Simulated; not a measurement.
# Ga2N7SrLi2, r2SCAN: a self-consistent calculation at fixed positions

Program: an electronic-structure code (development build), plane waves with its own PAW datasets. The cell is a known structure type with other elements put in, at an estimated volume, with no exact symmetry. It was generated, and needn't be a real material.

## Input

Lengths are in Å, energies in eV and positions fractional. Keys for the starting density, mixing and convergence are left out.

```yaml
crystal:
  lattice:
    - [-0.02288917, 4.18972227, 0.09162033]
    - [4.06331448, -0.02288917, 0.0037256]
    - [2.01162972, 1.87233642, -9.54742166]
  atoms:
    - { symbol: Ga, position: [0.385249, 0.38765, 0.232144] }
    - { symbol: Ga, position: [0.618861, 0.61659, 0.766801] }
    - { symbol: "N", position: [0.280491, 0.290433, 0.434905] }
    - { symbol: "N", position: [0.715693, 0.719233, 0.566553] }
    - { symbol: "N", position: [0.612377, 0.093298, 0.797603] }
    - { symbol: "N", position: [0.102082, 0.605299, 0.802603] }
    - { symbol: "N", position: [0.399837, 0.902125, 0.199728] }
    - { symbol: "N", position: [0.895557, 0.386018, 0.204847] }
    - { symbol: Sr, position: [0.003375, 0.995348, 0.002543] }
    - { symbol: "N", position: [0.499023, 0.496786, 0.999762] }
    - { symbol: Li, position: [0.750944, 0.252263, 0.499002] }
    - { symbol: Li, position: [0.236819, 0.743588, 0.501705] }
kpoints:
  mp_grid: { grid: [4, 5, 2], shift: [0.0, 0.5, 0.5] }
magnetization:
  spin_polarized: false
scf:
  occupations: { method: fermi_dirac, width: 0.0122 }
  lower_state_search: "off"
hamiltonian:
  pseudopotentials: { kind: paw }
  xc: r2scan
basis:
  ecutwfc: 500
```

## Result

- Free energy: -14225.8732 eV per cell, -1185.4894 eV per atom (its zero depends on the PAW datasets)
- Energy extrapolated to zero smearing: -14225.8703 eV per cell
- Valence electrons: 77
- k-points at the start of the run: 20
- Spin: not polarised

Electrons near each atom are the smooth valence density's integral over a sphere (radii in Å: Ga 1.40, N 1.02, Sr 1.40, Li 1.40). The spheres may overlap, only waves up to 11 Å⁻¹ are summed, and the values aren't ionic charges.

| Atom | Electrons |
|---|---|
| Ga 1 | 12.57 |
| Ga 2 | 12.60 |
| N 3 | 4.53 |
| N 4 | 4.54 |
| N 5 | 4.48 |
| N 6 | 4.45 |
| N 7 | 4.49 |
| N 8 | 4.46 |
| Sr 9 | 8.04 |
| N 10 | 4.41 |
| Li 11 | 2.98 |
| Li 12 | 2.98 |

Long-wave Fourier components of the smooth valence density, as its integral over the cell times exp(-iG·r), in electrons:

| h k l | d, Å | Re | Im |
|---|---|---|---|
| 0 0 1 | 9.588 | 7.91 | -0.12 |
| 0 0 2 | 4.794 | -13.5 | -0.22 |
| 1 0 0 | 4.128 | -14.5 | 0.32 |
| 1 0 1 | 4.053 | -15.1 | -0.04 |
| 0 1 0 | 3.977 | -14.7 | 0.29 |
| 0 1 1 | 3.973 | -14.7 | 0.31 |
| 1 0 -1 | 3.575 | 17.6 | -0.38 |
| 1 0 2 | 3.434 | 17.1 | -0.33 |
| 0 1 -1 | 3.432 | 17.8 | 0.01 |
| 0 1 2 | 3.426 | 16.5 | -0.45 |
| 0 0 3 | 3.196 | -14.8 | 0.03 |
| 1 -1 0 | 2.932 | 15.5 | 0.41 |
| 1 1 1 | 2.900 | 15.4 | -0.66 |
| 1 0 -2 | 2.892 | 11.3 | -1.08 |

This state isn't known to be the ground state.
